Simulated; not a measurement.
# Al2Ag2, PBE with spin-orbit coupling: a self-consistent calculation at fixed positions

Program: an electronic-structure code (development build), plane waves with its own PAW datasets. The cell is strained, with displaced atoms. It was generated, and needn't be a real material.

## Input

Lengths are in Å, energies in eV and positions fractional. Keys for the starting density, mixing and convergence are left out.

```yaml
crystal:
  lattice:
    - [2.95801, -0.00048, -0.00193]
    - [-1.479421, 2.563198, 0.003488]
    - [-1.484957, 0.863333, 8.918666]
  atoms:
    - { symbol: Al, position: [0.445904, 0.698619, 0.134373] }
    - { symbol: Al, position: [0.617206, 0.408215, 0.876852] }
    - { symbol: Ag, position: [0.927618, 0.183892, 0.621884] }
    - { symbol: Ag, position: [0.101341, 0.849649, 0.346158] }
kpoints:
  mp_grid: { grid: [7, 7, 2], shift: [0.0, 0.5, 0.5] }
magnetization:
  noncollinear: true
  spin_orbit: true
scf:
  occupations: { method: fermi_dirac }
hamiltonian:
  pseudopotentials: { kind: paw_fr }
  xc: pbe
basis:
  ecutwfc: 420
```

## Result

- Free energy: -16260.7335 eV per cell, -4065.1834 eV per atom (its zero depends on the PAW datasets)
- Energy extrapolated to zero smearing: -16260.7062 eV per cell
- Valence electrons: 44
- k-points at the start of the run: 49
- Spin: spinor wavefunctions, with every site's spin moment under 0.01 μB

Electrons near each atom are the smooth valence density's integral over a sphere (radii in Å: Al 1.40, Ag 1.40). The spheres may overlap, only waves up to 11 Å⁻¹ are summed, and the values aren't ionic charges.

| Atom | Electrons |
|---|---|
| Al 1 | 2.27 |
| Al 2 | 2.02 |
| Ag 3 | 18.08 |
| Ag 4 | 18.25 |

Long-wave Fourier components of the smooth valence density, as its integral over the cell times exp(-iG·r), in electrons:

| h k l | d, Å | Re | Im |
|---|---|---|---|
| 0 0 1 | 8.917 | -19.8 | -2.46 |
| 0 0 2 | 4.458 | -5.05 | -1.03 |
| 0 0 3 | 2.972 | 19.8 | 6.50 |
| 1 -1 -1 | 2.551 | 16.9 | -1.51 |
| 0 1 0 | 2.551 | 10.7 | -1.08 |
| 1 0 0 | 2.550 | 18.5 | -1.65 |
| 0 1 1 | 2.518 | 7.46 | -0.02 |
| 1 0 -1 | 2.516 | -3.42 | 0.63 |
| 1 -1 0 | 2.516 | -0.47 | 0.03 |
| 1 -1 -2 | 2.394 | -20.0 | 3.74 |
| 1 0 1 | 2.392 | -19.6 | -0.16 |
| 0 1 -1 | 2.392 | -19.9 | 4.18 |
| 0 1 2 | 2.313 | -18.6 | -1.82 |
| 1 0 -2 | 2.311 | -12.4 | 3.76 |

This state isn't known to be the ground state.
